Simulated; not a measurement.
# NZr, PBE: a self-consistent calculation at fixed positions

Program: an electronic-structure code (development build), plane waves with its own PAW datasets. The cell is a known structure type with other elements put in, at an estimated volume. It was generated, and needn't be a real material.

## Input

Lengths are in Å, energies in eV and positions fractional. Keys for the starting density, mixing and convergence are left out.

```yaml
crystal:
  lattice:
    - [0.0, 2.21422, 2.21422]
    - [2.21422, 0.0, 2.21422]
    - [2.21422, 2.21422, 0.0]
  atoms:
    - { symbol: "N", position: [0.5, 0.5, 0.5] }
    - { symbol: Zr, position: [0.0, 0.0, 0.0] }
kpoints:
  mp_grid: { grid: [7, 7, 7], shift: [0.0, 0.0, 0.0] }
magnetization:
  spin_polarized: false
scf:
  occupations: { method: fermi_dirac }
  lower_state_search: "off"
hamiltonian:
  pseudopotentials: { kind: paw }
  xc: pbe
basis:
  ecutwfc: 420
```

## Result

- Free energy: -4571.0512 eV per cell, -2285.5256 eV per atom (its zero depends on the PAW datasets)
- Energy extrapolated to zero smearing: -4571.0396 eV per cell
- Valence electrons: 17
- k-points at the start of the run: 20
- Spin: not polarised

Electrons near each atom are the smooth valence density's integral over a sphere (radii in Å: N 1.02, Zr 1.40). The spheres may overlap, only waves up to 11 Å⁻¹ are summed, and the values aren't ionic charges.

| Atom | Electrons |
|---|---|
| N 1 | 5.12 |
| Zr 2 | 10.67 |

Long-wave Fourier components of the smooth valence density, as its integral over the cell times exp(-iG·r), in electrons:

| h k l | d, Å | Re | Im |
|---|---|---|---|
| 0 0 1 | 2.557 | 1.87 | 0.00 |
| 0 1 0 | 2.557 | 1.87 | 0.00 |
| 1 0 0 | 2.557 | 1.87 | 0.00 |
| 1 1 1 | 2.557 | 1.87 | 0.00 |
| 0 1 1 | 2.214 | 6.35 | 0.00 |
| 1 0 1 | 2.214 | 6.35 | 0.00 |
| 1 1 0 | 2.214 | 6.35 | 0.00 |
| 0 1 -1 | 1.566 | 2.83 | 0.00 |
| 1 0 -1 | 1.566 | 2.83 | 0.00 |
| 1 1 2 | 1.566 | 2.83 | 0.00 |
| 1 -1 0 | 1.566 | 2.83 | 0.00 |
| 1 2 1 | 1.566 | 2.83 | 0.00 |
| 2 1 1 | 1.566 | 2.83 | 0.00 |
| 0 1 2 | 1.335 | 0.14 | 0.00 |

This state isn't known to be the ground state.
